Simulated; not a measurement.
# OSeH2, a composed functional: a self-consistent calculation at fixed positions

Program: an electronic-structure code (development build), plane waves with its own PAW datasets. The system is an isolated atom, molecule or cluster in a periodic box.

## Input

Lengths are in Å, energies in eV and positions fractional. Keys for the starting density, mixing and convergence are left out.

```yaml
crystal:
  lattice:
    - [10.236649, 0.0, 0.0]
    - [0.0, 9.710261, 0.0]
    - [0.0, 0.0, 9.978808]
  atoms:
    - { symbol: O, position: [0.587525859, 0.473911691, 0.516318938] }
    - { symbol: Se, position: [0.430988007, 0.568534374, 0.545740808] }
    - { symbol: H, position: [0.605075995, 0.416332608, 0.594871589] }
    - { symbol: H, position: [0.394924005, 0.583667392, 0.405128411] }
kpoints:
  mp_grid: { grid: [1, 1, 1], shift: [0.0, 0.0, 0.0] }
magnetization:
  spin_polarized: false
scf:
  occupations: { method: fermi_dirac, width: 0.0332 }
  lower_state_search: "off"
hamiltonian:
  pseudopotentials: { kind: paw }
  xc: { exchange: { rpbe: 0.23, pbe: 0.77 }, correlation: pbe }
basis:
  ecutwfc: 420
```

## Result

- Free energy: -6068.5579 eV per cell, -1517.1395 eV per atom (its zero depends on the PAW datasets)
- Energy extrapolated to zero smearing: -6068.5579 eV per cell
- Valence electrons: 24
- k-points at the start of the run: 1
- Spin: not polarised

Electrons near each atom are the smooth valence density's integral over a sphere (radii in Å: O 0.95, Se 1.40, H 0.66). The spheres may overlap, only waves up to 11 Å⁻¹ are summed, and the values aren't ionic charges.

| Atom | Electrons |
|---|---|
| O 1 | 5.77 |
| Se 2 | 15.26 |
| H 3 | 1.02 |
| H 4 | 0.72 |

Long-wave Fourier components of the smooth valence density, as its integral over the cell times exp(-iG·r), in electrons:

| h k l | d, Å | Re | Im |
|---|---|---|---|
| 1 0 0 | 10.237 | -20.4 | -3.35 |
| 0 0 1 | 9.979 | -22.1 | 4.86 |
| 0 1 0 | 9.710 | -21.3 | 5.45 |
| 1 0 1 | 7.146 | 19.8 | -1.29 |
| 1 0 -1 | 7.146 | 17.9 | 7.16 |
| 1 1 0 | 7.045 | 21.5 | -2.17 |
| 1 -1 0 | 7.045 | 14.6 | 7.49 |
| 0 1 1 | 6.959 | 18.4 | -9.25 |
| 0 1 -1 | 6.959 | 20.9 | -0.68 |
| 1 1 1 | 5.755 | -19.6 | 6.50 |
| 1 1 -1 | 5.755 | -20.2 | -2.31 |
| 1 -1 1 | 5.755 | -15.6 | -3.70 |
| 1 -1 -1 | 5.755 | -11.6 | -9.75 |
| 2 0 0 | 5.118 | 11.7 | 5.68 |

This state isn't known to be the ground state.
